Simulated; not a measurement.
# Pd3Hg3Cl18Cs6, a composed functional: a self-consistent calculation at fixed positions

Program: an electronic-structure code (development build), plane waves with its own PAW datasets. The cell is a slab in vacuum. It was generated, and needn't be a real material.

## Input

Lengths are in Å, energies in eV and positions fractional. Keys for the starting density, mixing and convergence are left out.

```yaml
crystal:
  lattice:
    - [7.571593, 0.0, 0.0]
    - [0.088167, 7.515958, 0.0]
    - [0.0, 0.0, 31.15163628]
  atoms:
    - { symbol: Pd, position: [0.114349, 0.104623, 0.27409097] }
    - { symbol: Pd, position: [0.615136, 0.614683, 0.45081399] }
    - { symbol: Pd, position: [0.123634, 0.110722, 0.63059975] }
    - { symbol: Hg, position: [0.61552, 0.60937, 0.27285886] }
    - { symbol: Hg, position: [0.1241, 0.117013, 0.45084525] }
    - { symbol: Hg, position: [0.637552, 0.612814, 0.63071717] }
    - { symbol: Cl, position: [0.602768, 0.614412, 0.35097122] }
    - { symbol: Cl, position: [0.117393, 0.112993, 0.52702482] }
    - { symbol: Cl, position: [0.624441, 0.622351, 0.70634777] }
    - { symbol: Cl, position: [0.113586, 0.104948, 0.37603809] }
    - { symbol: Cl, position: [0.631589, 0.619575, 0.55495008] }
    - { symbol: Cl, position: [0.134118, 0.129208, 0.72714114] }
    - { symbol: Cs, position: [0.120555, 0.617308, 0.36138544] }
    - { symbol: Cs, position: [0.63204, 0.115017, 0.54069315] }
    - { symbol: Cs, position: [0.139873, 0.631951, 0.71448762] }
    - { symbol: Cs, position: [0.621418, 0.108445, 0.36110563] }
    - { symbol: Cs, position: [0.126941, 0.619671, 0.53955939] }
    - { symbol: Cs, position: [0.633178, 0.123581, 0.7173201] }
    - { symbol: Cl, position: [0.322778, 0.326961, 0.27412757] }
    - { symbol: Cl, position: [0.845457, 0.828694, 0.44912061] }
    - { symbol: Cl, position: [0.347176, 0.344408, 0.62886367] }
    - { symbol: Cl, position: [0.323571, 0.89017, 0.2769021] }
    - { symbol: Cl, position: [0.838677, 0.404371, 0.45172435] }
    - { symbol: Cl, position: [0.362998, 0.90815, 0.6286113] }
    - { symbol: Cl, position: [0.883131, 0.886439, 0.27544126] }
    - { symbol: Cl, position: [0.394323, 0.394482, 0.4492952] }
    - { symbol: Cl, position: [0.915283, 0.907857, 0.62797542] }
    - { symbol: Cl, position: [0.89469, 0.328276, 0.27482749] }
    - { symbol: Cl, position: [0.406035, 0.826718, 0.45510274] }
    - { symbol: Cl, position: [0.907581, 0.341328, 0.62848321] }
kpoints:
  mp_grid: { grid: [3, 3, 1], shift: [0.5, 0.0, 0.0] }
magnetization:
  spin_polarized: false
scf:
  occupations: { method: fermi_dirac }
  lower_state_search: "off"
hamiltonian:
  pseudopotentials: { kind: paw }
  xc: { exchange: r2scan, correlation: pbesol }
efield:
  axis: 3
  dipole_correction: true
basis:
  ecutwfc: 500
```

## Result

- Free energy: -116281.6468 eV per cell, -3876.0549 eV per atom (its zero depends on the PAW datasets)
- Energy extrapolated to zero smearing: -116281.6015 eV per cell
- Valence electrons: 294
- k-points at the start of the run: 5
- Spin: not polarised

Electrons near each atom are the smooth valence density's integral over a sphere (radii in Å: Pd 1.40, Hg 1.40, Cl 1.28, Cs 1.40). The spheres may overlap, only waves up to 11 Å⁻¹ are summed, and the values aren't ionic charges.

| Atom | Electrons |
|---|---|
| Pd 1 | 17.27 |
| Pd 2 | 17.32 |
| Pd 3 | 17.27 |
| Hg 4 | 18.29 |
| Hg 5 | 18.51 |
| Hg 6 | 18.50 |
| Cl 7 | 6.20 |
| Cl 8 | 6.23 |
| Cl 9 | 6.26 |
| Cl 10 | 6.24 |
| Cl 11 | 6.23 |
| Cl 12 | 6.20 |
| Cs 13 | 6.68 |
| Cs 14 | 6.67 |
| Cs 15 | 6.67 |
| Cs 16 | 6.67 |
| Cs 17 | 6.67 |
| Cs 18 | 6.67 |
| Cl 19 | 6.23 |
| Cl 20 | 6.23 |
| Cl 21 | 6.23 |
| Cl 22 | 6.27 |
| Cl 23 | 6.27 |
| Cl 24 | 6.25 |
| Cl 25 | 6.21 |
| Cl 26 | 6.25 |
| Cl 27 | 6.33 |
| Cl 28 | 6.23 |
| Cl 29 | 6.31 |
| Cl 30 | 6.25 |

Long-wave Fourier components of the smooth valence density, as its integral over the cell times exp(-iG·r), in electrons:

| h k l | d, Å | Re | Im |
|---|---|---|---|
| 0 0 1 | 31.152 | -175 | -22.2 |
| 0 0 2 | 15.576 | -18.9 | -5.28 |
| 0 0 3 | 10.384 | 59.4 | 28.1 |
| 0 0 4 | 7.788 | 16.2 | 19.0 |
| 1 0 0 | 7.571 | 3.23 | -2.29 |
| 0 1 0 | 7.516 | 3.24 | -0.87 |
| 1 0 1 | 7.357 | -1.26 | -0.34 |
| 1 0 -1 | 7.357 | 0.16 | 0.14 |
| 0 1 1 | 7.306 | 1.04 | -1.24 |
| 0 1 -1 | 7.306 | -1.26 | -1.09 |
| 1 0 2 | 6.809 | -0.84 | 1.30 |
| 1 0 -2 | 6.809 | -4.12 | 3.54 |
| 0 1 2 | 6.769 | -4.41 | 2.48 |
| 0 1 -2 | 6.769 | -2.46 | 2.94 |

This state isn't known to be the ground state.
